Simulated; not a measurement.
# Lu2N2, r2SCAN: a self-consistent calculation at fixed positions

Program: an electronic-structure code (development build), plane waves with its own PAW datasets. The cell is strained, with displaced atoms. It was generated, and needn't be a real material. It carries a charge of +1 e.

## Input

Lengths are in Å, energies in eV and positions fractional. Keys for the starting density, mixing and convergence are left out.

```yaml
crystal:
  lattice:
    - [-2.388068, -0.013146, 2.399127]
    - [2.382023, -0.003524, 2.393082]
    - [0.009621, 4.887658, -0.01667]
  atoms:
    - { symbol: Lu, position: [0.889875, 0.964353, 0.994498], spin: 0.25 }
    - { symbol: Lu, position: [0.465505, 0.580519, 0.483514], spin: 0.25 }
    - { symbol: "N", position: [0.995758, 0.040939, 0.496761], spin: 0.25 }
    - { symbol: "N", position: [0.55201, 0.495389, 0.992598], spin: 0.25 }
kpoints:
  mp_grid: { grid: [5, 5, 4], shift: [0.5, 0.0, 0.0] }
magnetization:
  spin_polarized: true
scf:
  occupations: { method: fermi_dirac, width: 0.0809 }
hamiltonian:
  pseudopotentials: { kind: paw }
  xc: r2scan
basis:
  ecutwfc: 500
total_charge: 1.0
```

## Result

- Free energy: -30278.9090 eV per cell, -7569.7272 eV per atom (its zero depends on the PAW datasets)
- Energy extrapolated to zero smearing: -30278.8857 eV per cell
- Valence electrons: 59
- k-points at the start of the run: 51
- Spin: collinear
- Total spin moment of the cell: about 0.8 μB

Electrons near each atom are the smooth valence density's integral over a sphere (radii in Å: Lu 1.40, N 1.02). The spheres may overlap, only waves up to 11 Å⁻¹ are summed, and the values aren't ionic charges. The spin moments are the program's own, from other spheres that don't overlap.

| Atom | Electrons | Spin moment, μB |
|---|---|---|
| Lu 1 | 23.22 | 0.07 |
| Lu 2 | 22.88 | 0.02 |
| N 3 | 4.74 | 0.22 |
| N 4 | 4.89 | 0.33 |

Long-wave Fourier components of the smooth valence density, as the integral over the cell of the density times exp(-iG·r), in electrons:

| h k l | d, Å | Re | Im |
|---|---|---|---|
| 0 0 1 | 4.888 | 0.11 | -1.34 |
| 1 0 0 | 3.385 | -3.57 | 9.15 |
| 0 1 0 | 3.377 | 1.72 | 11.9 |
| 1 0 -1 | 2.793 | 23.1 | 13.2 |
| 0 1 -1 | 2.781 | 23.2 | -5.37 |
| 0 1 1 | 2.775 | 24.6 | -1.71 |
| 1 0 1 | 2.773 | 21.5 | 16.9 |
| 0 0 2 | 2.444 | 35.4 | 4.51 |
| 1 1 0 | 2.396 | 28.5 | 5.97 |
| 1 -1 0 | 2.385 | 29.4 | 16.1 |
| 1 1 -1 | 2.157 | -3.91 | 15.3 |
| 1 -1 -1 | 2.147 | 1.17 | -3.65 |
| 1 1 1 | 2.146 | -5.37 | 13.2 |
| 1 -1 1 | 2.140 | 2.69 | -4.81 |

This state isn't known to be the ground state.
